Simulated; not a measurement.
# Ag2La2, a composed functional: a self-consistent calculation at fixed positions

Program: an electronic-structure code (development build), plane waves with its own PAW datasets. The cell is strained, with displaced atoms. It was generated, and needn't be a real material.

## Input

Lengths are in Å, energies in eV and positions fractional. Keys for the starting density, mixing and convergence are left out.

```yaml
crystal:
  lattice:
    - [3.752396, 0.069991, -3.701279]
    - [0.0, 3.700612, -0.069991]
    - [3.805927, -0.06999, 3.754809]
  atoms:
    - { symbol: Ag, position: [0.018106, 0.947172, 0.953177] }
    - { symbol: Ag, position: [0.479254, 0.028107, 0.482599] }
    - { symbol: La, position: [0.993691, 0.540753, 0.517142] }
    - { symbol: La, position: [0.466762, 0.476267, 0.96208] }
kpoints:
  mp_grid: { grid: [4, 5, 4], shift: [0.0, 0.0, 0.5] }
magnetization:
  spin_polarized: false
scf:
  occupations: { method: cold, width: 0.0966 }
  lower_state_search: "off"
hamiltonian:
  pseudopotentials: { kind: paw }
  xc: { exchange: r2scan, correlation: pbesol }
basis:
  ecutwfc: 500
```

## Result

- Free energy: -27774.8196 eV per cell, -6943.7049 eV per atom (its zero depends on the PAW datasets)
- Energy extrapolated to zero smearing: -27774.8198 eV per cell
- Valence electrons: 60
- k-points at the start of the run: 40
- Spin: not polarised

Electrons near each atom are the smooth valence density's integral over a sphere (radii in Å: Ag 1.40, La 1.40). The spheres may overlap, only waves up to 11 Å⁻¹ are summed, and the values aren't ionic charges.

| Atom | Electrons |
|---|---|
| Ag 1 | 18.25 |
| Ag 2 | 18.18 |
| La 3 | 8.27 |
| La 4 | 8.25 |

Long-wave Fourier components of the smooth valence density, as its integral over the cell times exp(-iG·r), in electrons:

| h k l | d, Å | Re | Im |
|---|---|---|---|
| 0 0 1 | 5.344 | -0.79 | 5.66 |
| 1 0 0 | 5.269 | 0.19 | -5.32 |
| 1 0 1 | 3.779 | 18.1 | 4.08 |
| 1 0 -1 | 3.726 | 17.0 | -6.10 |
| 0 1 0 | 3.699 | 17.4 | 2.74 |
| 0 1 -1 | 3.080 | 0.47 | 3.86 |
| 1 1 0 | 3.066 | -0.47 | 5.70 |
| 0 1 1 | 3.004 | -2.36 | 5.45 |
| 1 -1 0 | 2.990 | -0.50 | -10.2 |
| 1 1 -1 | 2.676 | 29.2 | -2.63 |
| 0 0 2 | 2.672 | 26.7 | 9.67 |
| 1 1 1 | 2.644 | 26.8 | 7.06 |
| 1 -1 1 | 2.643 | 27.7 | 4.36 |
| 2 0 0 | 2.634 | 27.9 | 1.85 |

This state isn't known to be the ground state.
